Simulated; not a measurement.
# Gd3Pb3Au3, a composed functional: a self-consistent calculation at fixed positions

Program: an electronic-structure code (development build), plane waves with its own PAW datasets. The cell is a slab in vacuum. It was generated, and needn't be a real material.

## Input

Lengths are in Å, energies in eV and positions fractional. Keys for the starting density, mixing and convergence are left out.

```yaml
crystal:
  lattice:
    - [8.179382, 0.0, 0.0]
    - [-1.454851, 4.66455, 0.0]
    - [0.0, 0.0, 21.96188811]
  atoms:
    - { symbol: Gd, position: [0.849342, 0.333944, 0.4306771] }
    - { symbol: Gd, position: [0.29003, 0.01505, 0.52799893] }
    - { symbol: Gd, position: [0.71983, 0.784419, 0.61296588] }
    - { symbol: Pb, position: [0.16839, 0.98871, 0.38703412] }
    - { symbol: Pb, position: [0.532236, 0.661384, 0.47737638] }
    - { symbol: Pb, position: [0.022396, 0.396433, 0.56917132] }
    - { symbol: Au, position: [0.433713, 0.09254, 0.40917072] }
    - { symbol: Au, position: [0.909603, 0.886388, 0.49985809] }
    - { symbol: Au, position: [0.387173, 0.630386, 0.58854447] }
kpoints:
  mp_grid: { grid: [3, 4, 1], shift: [0.5, 0.5, 0.0] }
magnetization:
  spin_polarized: false
scf:
  occupations: { method: fermi_dirac }
  lower_state_search: "off"
hamiltonian:
  pseudopotentials: { kind: paw }
  xc: { exchange: pbe, correlation: lda }
efield:
  axis: 3
  dipole_correction: true
basis:
  ecutwfc: 420
```

## Result

- Free energy: -103933.5423 eV per cell, -11548.1714 eV per atom (its zero depends on the PAW datasets)
- Energy extrapolated to zero smearing: -103933.0779 eV per cell
- Valence electrons: 153
- k-points at the start of the run: 6
- Spin: not polarised

Electrons near each atom are the smooth valence density's integral over a sphere (radii in Å: Gd 1.40, Pb 1.40, Au 1.40). The spheres may overlap, only waves up to 11 Å⁻¹ are summed, and the values aren't ionic charges.

| Atom | Electrons |
|---|---|
| Gd 1 | 15.85 |
| Gd 2 | 16.01 |
| Gd 3 | 15.91 |
| Pb 4 | 12.57 |
| Pb 5 | 12.18 |
| Pb 6 | 12.16 |
| Au 7 | 18.36 |
| Au 8 | 18.02 |
| Au 9 | 18.08 |

Long-wave Fourier components of the smooth valence density, as the integral over the cell of the density times exp(-iG·r), in electrons:

| h k l | d, Å | Re | Im |
|---|---|---|---|
| 0 0 1 | 21.962 | -134 | 1.78 |
| 0 0 2 | 10.981 | 86.9 | -2.82 |
| 1 0 0 | 7.808 | -5.90 | -6.18 |
| 1 0 1 | 7.357 | -1.82 | 3.15 |
| 1 0 -1 | 7.357 | 9.62 | 7.12 |
| 0 0 3 | 7.321 | -30.9 | 2.72 |
| 1 0 2 | 6.364 | 6.16 | -0.45 |
| 1 0 -2 | 6.364 | -3.58 | -4.40 |
| 0 0 4 | 5.490 | -12.7 | -1.72 |
| 1 0 3 | 5.341 | -3.10 | -0.39 |
| 1 0 -3 | 5.341 | -12.1 | -1.54 |
| 0 1 0 | 4.665 | 20.3 | 16.6 |
| 1 -1 0 | 4.662 | 8.65 | -0.94 |
| 0 1 1 | 4.563 | -37.2 | -29.0 |

This state isn't known to be the ground state. Spin polarisation was switched off, and a magnetic state may lie much lower.
